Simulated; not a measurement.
# S8Ba4Cd4, r2SCAN: a self-consistent calculation at fixed positions

Program: an electronic-structure code (development build), plane waves with its own PAW datasets. The cell matches entry 1540139 of the Crystallography Open Database, at 1.000 times its volume per atom.

## Input

Lengths are in Å, energies in eV and positions fractional. Keys for the starting density, mixing and convergence are left out.

```yaml
crystal:
  lattice:
    - [7.27849973, 0.0, 0.0]
    - [0.0, 4.16722886, 0.0]
    - [0.0, 0.0, 13.91966446]
  atoms:
    - { symbol: S, position: [0.3988, 0.25, 0.2576] }
    - { symbol: S, position: [0.1012, 0.75, 0.7576] }
    - { symbol: S, position: [0.8988, 0.25, 0.2424] }
    - { symbol: S, position: [0.6012, 0.75, 0.7424] }
    - { symbol: Ba, position: [0.1343, 0.75, 0.3576] }
    - { symbol: Ba, position: [0.3657, 0.25, 0.8576] }
    - { symbol: Ba, position: [0.6343, 0.75, 0.1424] }
    - { symbol: Ba, position: [0.8657, 0.25, 0.6424] }
    - { symbol: S, position: [0.2387, 0.75, 0.025] }
    - { symbol: S, position: [0.2613, 0.25, 0.525] }
    - { symbol: S, position: [0.7387, 0.75, 0.475] }
    - { symbol: S, position: [0.7613, 0.25, 0.975] }
    - { symbol: Cd, position: [0.1226, 0.25, 0.1089] }
    - { symbol: Cd, position: [0.3774, 0.75, 0.6089] }
    - { symbol: Cd, position: [0.6226, 0.25, 0.3911] }
    - { symbol: Cd, position: [0.8774, 0.75, 0.8911] }
kpoints:
  mp_grid: { grid: [3, 4, 2], shift: [0.0, 0.0, 0.5] }
magnetization:
  spin_polarized: false
scf:
  occupations: { method: fermi_dirac, width: 0.0669 }
  lower_state_search: "off"
hamiltonian:
  pseudopotentials: { kind: paw }
  xc: r2scan
basis:
  ecutwfc: 500
```

## Result

- Free energy: -64202.9474 eV per cell, -4012.6842 eV per atom (its zero depends on the PAW datasets)
- Energy extrapolated to zero smearing: -64202.9474 eV per cell
- Valence electrons: 168
- k-points at the start of the run: 6
- Spin: not polarised

Electrons near each atom are the smooth valence density's integral over a sphere (radii in Å: S 1.32, Ba 1.40, Cd 1.40). The spheres may overlap, only waves up to 11 Å⁻¹ are summed, and the values aren't ionic charges.

| Atom | Electrons |
|---|---|
| S 1 | 5.41 |
| S 2 | 5.41 |
| S 3 | 5.41 |
| S 4 | 5.41 |
| Ba 5 | 7.35 |
| Ba 6 | 7.35 |
| Ba 7 | 7.35 |
| Ba 8 | 7.35 |
| S 9 | 5.35 |
| S 10 | 5.35 |
| S 11 | 5.35 |
| S 12 | 5.35 |
| Cd 13 | 18.71 |
| Cd 14 | 18.71 |
| Cd 15 | 18.71 |
| Cd 16 | 18.71 |

Long-wave Fourier components of the smooth valence density, as its integral over the cell times exp(-iG·r), in electrons:

| h k l | d, Å | Re | Im |
|---|---|---|---|
| 0 0 2 | 6.960 | 6.75 | 0.00 |
| 1 0 1 | 6.450 | 29.8 | 0.00 |
| 1 0 -1 | 6.450 | 29.8 | 0.00 |
| 1 0 2 | 5.030 | -32.2 | 0.00 |
| 1 0 -2 | 5.030 | 32.2 | 0.00 |
| 0 1 1 | 3.992 | -36.7 | 0.00 |
| 0 1 -1 | 3.992 | 36.7 | 0.00 |
| 1 0 3 | 3.913 | -9.32 | 0.00 |
| 1 0 -3 | 3.913 | -9.32 | 0.00 |
| 2 0 0 | 3.639 | -10.1 | 0.00 |
| 2 0 1 | 3.521 | -38.1 | 0.00 |
| 2 0 -1 | 3.521 | 38.1 | 0.00 |
| 1 1 1 | 3.500 | -26.1 | 0.00 |
| 1 1 -1 | 3.500 | -26.1 | 0.00 |

This state isn't known to be the ground state.
